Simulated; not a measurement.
# Si3BEr4Al2, a composed functional: a self-consistent calculation at fixed positions

Program: an electronic-structure code (development build), plane waves with its own PAW datasets. The cell is a crystal's, with a point defect. It was generated, and needn't be a real material.

## Input

Lengths are in Å, energies in eV and positions fractional. Keys for the starting density, mixing and convergence are left out.

```yaml
crystal:
  lattice:
    - [-0.036194, 5.644873, 3.964075]
    - [4.29603, -2.854302, 1.98899]
    - [4.223385, 2.773144, -1.950236]
  atoms:
    - { symbol: Si, position: [0.40658, 0.157177, 0.911061] }
    - { symbol: B, position: [0.880953, 0.607517, 0.410025] }
    - { symbol: Si, position: [0.09931, 0.394099, 0.573799] }
    - { symbol: Si, position: [0.588189, 0.889009, 0.110853] }
    - { symbol: Er, position: [0.239422, 0.92232, 0.477] }
    - { symbol: Er, position: [0.740526, 0.46754, 0.958557] }
    - { symbol: Er, position: [0.25717, 0.550974, 0.01773] }
    - { symbol: Er, position: [0.747728, 0.015419, 0.52091] }
    - { symbol: Al, position: [0.978493, 0.989366, 0.004778] }
    - { symbol: Al, position: [0.503301, 0.500686, 0.508439] }
kpoints:
  mp_grid: { grid: [3, 4, 4], shift: [0.5, 0.0, 0.5] }
magnetization:
  spin_polarized: false
scf:
  occupations: { method: fermi_dirac }
  lower_state_search: standard
hamiltonian:
  pseudopotentials: { kind: paw }
  xc: { exchange: r2scan, correlation: pbesol }
basis:
  ecutwfc: 500
```

## Result

- Free energy: -51601.8429 eV per cell, -5160.1843 eV per atom (its zero depends on the PAW datasets)
- Energy extrapolated to zero smearing: -51601.1205 eV per cell
- Valence electrons: 109
- k-points at the start of the run: 24
- Spin: not polarised

Electrons near each atom are the smooth valence density's integral over a sphere (radii in Å: Si 1.40, B 1.15, Er 1.40, Al 1.40). The spheres may overlap, only waves up to 11 Å⁻¹ are summed, and the values aren't ionic charges.

| Atom | Electrons |
|---|---|
| Si 1 | 3.67 |
| B 2 | 2.51 |
| Si 3 | 3.49 |
| Si 4 | 3.68 |
| Er 5 | 20.04 |
| Er 6 | 20.06 |
| Er 7 | 20.07 |
| Er 8 | 20.03 |
| Al 9 | 2.11 |
| Al 10 | 2.25 |

Long-wave Fourier components of the smooth valence density, as its integral over the cell times exp(-iG·r), in electrons:

| h k l | d, Å | Re | Im |
|---|---|---|---|
| 1 0 0 | 6.485 | -1.88 | 0.23 |
| 0 1 0 | 5.192 | -1.39 | 8.52 |
| 0 0 1 | 5.100 | -0.46 | 2.14 |
| 1 -1 0 | 4.742 | -15.5 | 1.11 |
| 1 0 1 | 4.659 | -14.8 | -0.82 |
| 0 1 1 | 4.259 | -51.4 | -7.71 |
| 1 1 0 | 3.597 | 14.9 | 2.31 |
| 1 0 -1 | 3.572 | 2.86 | -0.32 |
| 1 -1 -1 | 3.566 | 0.06 | -2.34 |
| 1 1 1 | 3.554 | 1.51 | -1.72 |
| 1 -1 1 | 3.387 | 3.71 | -0.44 |
| 2 0 0 | 3.242 | -57.4 | -2.41 |
| 0 1 -1 | 3.228 | -56.7 | -1.81 |
| 2 -1 0 | 3.172 | 0.93 | 5.42 |

This state isn't known to be the ground state.
